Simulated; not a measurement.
# SnPd2Y, PBEsol: a self-consistent calculation at fixed positions

Program: an electronic-structure code (development build), plane waves with its own PAW datasets. The cell is a known structure type with other elements put in, at an estimated volume. It was generated, and needn't be a real material.

## Input

Lengths are in Å, energies in eV and positions fractional. Keys for the starting density, mixing and convergence are left out.

```yaml
crystal:
  lattice:
    - [0.0, 3.346381, 3.346381]
    - [3.346381, 0.0, 3.346381]
    - [3.346381, 3.346381, 0.0]
  atoms:
    - { symbol: Sn, position: [0.0, 0.0, 0.0] }
    - { symbol: Pd, position: [0.25, 0.25, 0.25] }
    - { symbol: Pd, position: [0.75, 0.75, 0.75] }
    - { symbol: "Y", position: [0.5, 0.5, 0.5] }
kpoints:
  mp_grid: { grid: [5, 5, 5], shift: [0.0, 0.0, 0.0] }
magnetization:
  spin_polarized: false
scf:
  occupations: { method: gaussian, width: 0.1551 }
  lower_state_search: "off"
hamiltonian:
  pseudopotentials: { kind: paw }
  xc: pbesol
basis:
  ecutwfc: 420
```

## Result

- Free energy: -23561.7203 eV per cell, -5890.4301 eV per atom (its zero depends on the PAW datasets)
- Energy extrapolated to zero smearing: -23561.7051 eV per cell
- Valence electrons: 61
- k-points at the start of the run: 10
- Spin: not polarised

Electrons near each atom are the smooth valence density's integral over a sphere (radii in Å: Sn 1.40, Pd 1.40, Y 1.40). The spheres may overlap, only waves up to 11 Å⁻¹ are summed, and the values aren't ionic charges.

| Atom | Electrons |
|---|---|
| Sn 1 | 12.33 |
| Pd 2 | 17.36 |
| Pd 3 | 17.36 |
| Y 4 | 9.01 |

Long-wave Fourier components of the smooth valence density, as its integral over the cell times exp(-iG·r), in electrons:

| h k l | d, Å | Re | Im |
|---|---|---|---|
| 0 0 1 | 3.864 | 3.08 | 0.00 |
| 0 1 0 | 3.864 | 3.08 | 0.00 |
| 1 0 0 | 3.864 | 3.08 | 0.00 |
| 1 1 1 | 3.864 | 3.08 | 0.00 |
| 0 1 1 | 3.346 | -10.5 | 0.00 |
| 1 0 1 | 3.346 | -10.5 | 0.00 |
| 1 1 0 | 3.346 | -10.5 | 0.00 |
| 0 1 -1 | 2.366 | 28.7 | 0.00 |
| 1 0 -1 | 2.366 | 28.7 | 0.00 |
| 1 1 2 | 2.366 | 28.7 | 0.00 |
| 1 2 1 | 2.366 | 28.7 | 0.00 |
| 1 -1 0 | 2.366 | 28.7 | 0.00 |
| 2 1 1 | 2.366 | 28.7 | 0.00 |
| 0 1 2 | 2.018 | 2.38 | 0.00 |

This state isn't known to be the ground state.
